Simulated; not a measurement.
# Cd2Se4O10, PBE: a self-consistent calculation at fixed positions

Program: an electronic-structure code (development build), plane waves with its own PAW datasets. The cell is a slab in vacuum. It was generated, and needn't be a real material.

## Input

Lengths are in Å, energies in eV and positions fractional. Keys for the starting density, mixing and convergence are left out.

```yaml
crystal:
  lattice:
    - [6.977255, 0.0, 0.0]
    - [1.435485, 5.62895, 0.0]
    - [0.0, 0.0, 17.115748]
  atoms:
    - { symbol: Cd, position: [0.219727, 0.949973, 0.136433] }
    - { symbol: Cd, position: [0.479663, 0.367254, 0.081202] }
    - { symbol: Se, position: [0.957898, 0.449194, 0.032132] }
    - { symbol: Se, position: [0.34557, 0.495879, 0.263652] }
    - { symbol: Se, position: [0.745077, 0.880316, 0.176985] }
    - { symbol: Se, position: [0.921569, 0.283611, 0.271565] }
    - { symbol: O, position: [0.77783, 0.43011, 0.098831] }
    - { symbol: O, position: [0.109877, 0.65371, 0.293879] }
    - { symbol: O, position: [0.913704, 0.907971, 0.107705] }
    - { symbol: O, position: [0.131047, 0.151286, 0.241281] }
    - { symbol: O, position: [0.179198, 0.279224, 0.073763] }
    - { symbol: O, position: [0.35102, 0.567214, 0.182204] }
    - { symbol: O, position: [0.53223, 0.041999, 0.137826] }
    - { symbol: O, position: [0.373879, 0.733937, 0.029921] }
    - { symbol: O, position: [0.505713, 0.686643, 0.299135] }
    - { symbol: O, position: [0.74637, 0.09562, 0.239601] }
kpoints:
  mp_grid: { grid: [3, 3, 1], shift: [0.0, 0.0, 0.0] }
magnetization:
  spin_polarized: false
scf:
  occupations: { method: fermi_dirac }
  lower_state_search: "off"
hamiltonian:
  pseudopotentials: { kind: paw }
  xc: pbe
basis:
  ecutwfc: 420
```

## Result

- Free energy: -44039.5961 eV per cell, -2752.4748 eV per atom (its zero depends on the PAW datasets)
- Energy extrapolated to zero smearing: -44039.3825 eV per cell
- Valence electrons: 164
- k-points at the start of the run: 5
- Spin: not polarised

Electrons near each atom are the smooth valence density's integral over a sphere (radii in Å: Cd 1.40, Se 1.40, O 0.95). The spheres may overlap, only waves up to 11 Å⁻¹ are summed, and the values aren't ionic charges.

| Atom | Electrons |
|---|---|
| Cd 1 | 18.75 |
| Cd 2 | 18.83 |
| Se 3 | 15.67 |
| Se 4 | 17.39 |
| Se 5 | 16.96 |
| Se 6 | 15.95 |
| O 7 | 5.65 |
| O 8 | 5.60 |
| O 9 | 5.70 |
| O 10 | 5.86 |
| O 11 | 5.67 |
| O 12 | 6.18 |
| O 13 | 5.81 |
| O 14 | 5.37 |
| O 15 | 5.48 |
| O 16 | 5.83 |

Long-wave Fourier components of the smooth valence density, as its integral over the cell times exp(-iG·r), in electrons:

| h k l | d, Å | Re | Im |
|---|---|---|---|
| 0 0 1 | 17.116 | 73.1 | -117 |
| 0 0 2 | 8.558 | -31.2 | -68.7 |
| 1 0 0 | 6.761 | 0.99 | -13.3 |
| 1 0 1 | 6.288 | -11.5 | -5.14 |
| 1 0 -1 | 6.288 | 6.51 | -5.64 |
| 0 0 3 | 5.705 | -8.86 | -8.18 |
| 0 1 0 | 5.629 | -14.0 | -12.1 |
| 0 1 1 | 5.347 | -10.9 | -6.11 |
| 0 1 -1 | 5.347 | 1.74 | -9.87 |
| 1 0 2 | 5.305 | -5.47 | 9.66 |
| 1 0 -2 | 5.305 | 2.30 | -7.80 |
| 1 1 0 | 4.972 | 15.2 | -0.99 |
| 1 1 1 | 4.775 | 2.13 | -18.5 |
| 1 1 -1 | 4.775 | -5.26 | 14.2 |

This state isn't known to be the ground state.
